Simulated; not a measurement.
# RhSm, a composed functional: a self-consistent calculation at fixed positions

Program: an electronic-structure code (development build), plane waves with its own PAW datasets. The cell is a known structure type with other elements put in, then strained and with its atoms displaced. It was generated, and needn't be a real material.

## Input

Lengths are in Å, energies in eV and positions fractional. Keys for the starting density, mixing and convergence are left out.

```yaml
crystal:
  lattice:
    - [3.348691, -0.031411, -0.092485]
    - [-0.031411, 3.514741, 0.041646]
    - [-0.092485, 0.041646, 3.464486]
  atoms:
    - { symbol: Rh, position: [0.094293, 0.989219, 0.98478] }
    - { symbol: Sm, position: [0.479752, 0.454631, 0.469022] }
kpoints:
  mp_grid: { grid: [5, 5, 5], shift: [0.5, 0.5, 0.5] }
magnetization:
  spin_polarized: false
scf:
  occupations: { method: fermi_dirac }
  lower_state_search: standard
hamiltonian:
  pseudopotentials: { kind: paw }
  xc: { exchange: r2scan, correlation: pbe }
basis:
  ecutwfc: 500
```

## Result

- Free energy: -14667.8358 eV per cell, -7333.9179 eV per atom (its zero depends on the PAW datasets)
- Energy extrapolated to zero smearing: -14667.7513 eV per cell
- Valence electrons: 33
- k-points at the start of the run: 63
- Spin: not polarised

Electrons near each atom are the smooth valence density's integral over a sphere (radii in Å: Rh 1.40, Sm 1.40). The spheres may overlap, only waves up to 11 Å⁻¹ are summed, and the values aren't ionic charges.

| Atom | Electrons |
|---|---|
| Rh 1 | 16.36 |
| Sm 2 | 13.94 |

Long-wave Fourier components of the smooth valence density, as its integral over the cell times exp(-iG·r), in electrons:

| h k l | d, Å | Re | Im |
|---|---|---|---|
| 0 1 0 | 3.514 | 2.55 | -2.00 |
| 0 0 1 | 3.460 | 2.31 | -0.76 |
| 1 0 0 | 3.345 | 0.20 | -7.81 |
| 0 1 1 | 2.494 | 15.1 | 4.69 |
| 1 0 -1 | 2.472 | 13.9 | -6.13 |
| 1 -1 0 | 2.444 | 13.7 | -6.46 |
| 0 1 -1 | 2.437 | 15.6 | 0.38 |
| 1 1 0 | 2.402 | 13.6 | -1.64 |
| 1 0 1 | 2.342 | 13.5 | -1.94 |
| 1 -1 -1 | 2.050 | 0.02 | -2.92 |
| 1 1 -1 | 1.995 | 0.41 | -4.96 |
| 1 1 1 | 1.952 | 1.76 | -5.46 |
| 1 -1 1 | 1.946 | 0.51 | -3.59 |
| 0 2 0 | 1.757 | 8.51 | 2.80 |

This state isn't known to be the ground state.
